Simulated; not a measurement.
# Sb2Fe4Na6O12, a composed functional +U: a self-consistent calculation at fixed positions

Program: an electronic-structure code (development build), plane waves with its own PAW datasets. The cell is strained, with displaced atoms. It was generated, and needn't be a real material.

## Input

Lengths are in Å, energies in eV and positions fractional. Keys for the starting density, mixing and convergence are left out.

```yaml
crystal:
  lattice:
    - [8.198826, 4.728251, -0.001773]
    - [2.733873, -4.729865, -0.000154]
    - [1.828653, 0.000113, -5.514276]
  atoms:
    - { symbol: Sb, position: [0.993218, 0.990553, 0.022072] }
    - { symbol: Sb, position: [0.492167, 0.504923, 0.992061] }
    - { symbol: Fe, position: [0.341365, 0.005663, 0.016211] }
    - { symbol: Fe, position: [0.837691, 0.490209, 0.995729] }
    - { symbol: Fe, position: [0.161143, 0.494153, 0.005031] }
    - { symbol: Fe, position: [0.669134, 0.011407, 0.99389] }
    - { symbol: Na, position: [0.252697, 0.258389, 0.484877] }
    - { symbol: Na, position: [0.74832, 0.749444, 0.50893] }
    - { symbol: Na, position: [0.421992, 0.766731, 0.507528] }
    - { symbol: Na, position: [0.924312, 0.248757, 0.501478] }
    - { symbol: Na, position: [0.075953, 0.740128, 0.504122] }
    - { symbol: Na, position: [0.587197, 0.23682, 0.501466] }
    - { symbol: O, position: [0.311935, 0.600658, 0.20983] }
    - { symbol: O, position: [0.804551, 0.126177, 0.214716] }
    - { symbol: O, position: [0.034565, 0.342975, 0.789387] }
    - { symbol: O, position: [0.530805, 0.840405, 0.775824] }
    - { symbol: O, position: [0.196454, 0.877677, 0.794084] }
    - { symbol: O, position: [0.679992, 0.370208, 0.797054] }
    - { symbol: O, position: [0.455812, 0.151514, 0.21663] }
    - { symbol: O, position: [0.971002, 0.66033, 0.205505] }
    - { symbol: O, position: [0.360733, 0.372948, 0.82242] }
    - { symbol: O, position: [0.872578, 0.877201, 0.801354] }
    - { symbol: O, position: [0.123506, 0.116695, 0.20137] }
    - { symbol: O, position: [0.612058, 0.623091, 0.196525] }
kpoints:
  mp_grid: { grid: [2, 4, 3], shift: [0.0, 0.5, 0.5] }
magnetization:
  spin_polarized: false
scf:
  occupations: { method: fermi_dirac, width: 0.0245 }
  lower_state_search: "off"
hamiltonian:
  pseudopotentials: { kind: paw }
  xc: { exchange: r2scan, correlation: pbesol }
  hubbard:
    projectors: all-electron-ortho-atomic
    sites: [{ species: Fe, l: d, u_eff: 6.32 }]
total_charge: 2
basis:
  ecutwfc: 500
```

## Result

- Free energy: -46768.5881 eV per cell, -1948.6912 eV per atom (its zero depends on the PAW datasets)
- Energy extrapolated to zero smearing: -46768.5590 eV per cell
- Valence electrons: 218
- k-points at the start of the run: 12
- Spin: not polarised

Electrons near each atom are the smooth valence density's integral over a sphere (radii in Å: Sb 1.40, Fe 1.40, Na 1.40, O 0.95). The spheres may overlap, only waves up to 11 Å⁻¹ are summed, and the values aren't ionic charges.

| Atom | Electrons |
|---|---|
| Sb 1 | 13.54 |
| Sb 2 | 13.71 |
| Fe 3 | 15.25 |
| Fe 4 | 15.12 |
| Fe 5 | 15.30 |
| Fe 6 | 15.18 |
| Na 7 | 8.43 |
| Na 8 | 8.36 |
| Na 9 | 8.42 |
| Na 10 | 8.37 |
| Na 11 | 8.36 |
| Na 12 | 8.35 |
| O 13 | 5.71 |
| O 14 | 5.70 |
| O 15 | 5.65 |
| O 16 | 5.69 |
| O 17 | 5.59 |
| O 18 | 5.69 |
| O 19 | 5.67 |
| O 20 | 5.76 |
| O 21 | 5.73 |
| O 22 | 5.67 |
| O 23 | 5.71 |
| O 24 | 5.65 |

Eigenvalues of the Hubbard occupation matrices (for one spin):

- Fe 3 3d: 0.10 0.12 0.94 0.99 1.00
- Fe 4 3d: 0.08 0.10 0.98 0.99 1.00
- Fe 5 3d: 0.10 0.11 0.96 0.99 0.99
- Fe 6 3d: 0.09 0.10 0.98 0.99 0.99

Long-wave Fourier components of the smooth valence density, as its integral over the cell times exp(-iG·r), in electrons:

| h k l | d, Å | Re | Im |
|---|---|---|---|
| 1 0 0 | 9.097 | -0.20 | -0.54 |
| 0 0 1 | 5.514 | 51.3 | -1.94 |
| 1 0 1 | 5.426 | -3.40 | -2.39 |
| 0 1 0 | 5.390 | 0.63 | -2.41 |
| 1 -1 0 | 4.729 | -0.96 | 2.75 |
| 1 1 0 | 4.550 | -2.85 | 2.87 |
| 2 0 0 | 4.548 | 2.88 | 2.57 |
| 1 0 -1 | 4.226 | 3.55 | 0.75 |
| 0 1 1 | 4.214 | -3.93 | -4.45 |
| 1 1 1 | 4.110 | 1.42 | 1.78 |
| 2 0 1 | 4.110 | 0.10 | 2.34 |
| 1 -1 1 | 3.590 | -4.10 | -2.11 |
| 1 -1 -1 | 3.590 | -0.72 | 1.76 |
| 0 1 -1 | 3.573 | 0.03 | -0.11 |

This state isn't known to be the ground state.
